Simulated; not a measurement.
# CdGa2S4, PBE: a self-consistent calculation at fixed positions

Program: an electronic-structure code (development build), plane waves with its own PAW datasets. The cell is a known structure type with other elements put in, then strained and with its atoms displaced. It was generated, and needn't be a real material.

## Input

Lengths are in Å, energies in eV and positions fractional. Keys for the starting density, mixing and convergence are left out.

```yaml
crystal:
  lattice:
    - [-0.006511, 5.677612, -0.0051]
    - [5.64881, -0.006511, 0.120223]
    - [2.704636, 2.840493, -5.369714]
  atoms:
    - { symbol: Cd, position: [0.012494, 0.014767, 0.006104] }
    - { symbol: Ga, position: [0.775189, 0.321428, 0.436069] }
    - { symbol: Ga, position: [0.616832, 0.596018, 0.914782] }
    - { symbol: S, position: [0.400647, 0.404364, 0.70437] }
    - { symbol: S, position: [0.563596, 0.062556, 0.289167] }
    - { symbol: S, position: [0.886495, 0.871467, 0.735603] }
    - { symbol: S, position: [0.146202, 0.600246, 0.26877] }
kpoints:
  mp_grid: { grid: [4, 4, 4], shift: [0.0, 0.5, 0.0] }
magnetization:
  spin_polarized: false
scf:
  occupations: { method: fermi_dirac }
  lower_state_search: "off"
hamiltonian:
  pseudopotentials: { kind: paw }
  xc: pbe
basis:
  ecutwfc: 420
```

## Result

- Free energy: -19429.3797 eV per cell, -2775.6257 eV per atom (its zero depends on the PAW datasets)
- Energy extrapolated to zero smearing: -19429.3797 eV per cell
- Valence electrons: 70
- k-points at the start of the run: 32
- Spin: not polarised

Electrons near each atom are the smooth valence density's integral over a sphere (radii in Å: Cd 1.40, Ga 1.40, S 1.32). The spheres may overlap, only waves up to 11 Å⁻¹ are summed, and the values aren't ionic charges.

| Atom | Electrons |
|---|---|
| Cd 1 | 18.71 |
| Ga 2 | 12.00 |
| Ga 3 | 12.46 |
| S 4 | 5.23 |
| S 5 | 5.11 |
| S 6 | 5.83 |
| S 7 | 5.28 |

Long-wave Fourier components of the smooth valence density, as the integral over the cell of the density times exp(-iG·r), in electrons:

| h k l | d, Å | Re | Im |
|---|---|---|---|
| 0 0 1 | 5.424 | 13.2 | 0.62 |
| 0 1 0 | 5.097 | 3.00 | -3.60 |
| 1 0 1 | 5.034 | 7.88 | -8.82 |
| 1 0 0 | 5.027 | 8.77 | 15.4 |
| 0 1 1 | 4.922 | 6.64 | 9.05 |
| 1 -1 0 | 4.008 | 16.1 | -3.24 |
| 1 1 1 | 3.999 | 11.9 | -6.90 |
| 1 -1 1 | 3.273 | 31.1 | 20.9 |
| 1 1 0 | 3.264 | 22.7 | -5.56 |
| 1 -1 -1 | 3.176 | 29.3 | -17.3 |
| 1 1 2 | 3.175 | 32.8 | -15.3 |
| 0 1 -1 | 3.106 | 17.1 | 14.3 |
| 1 0 2 | 3.052 | -0.80 | 2.84 |
| 1 0 -1 | 3.047 | 8.37 | 0.19 |

This state isn't known to be the ground state.
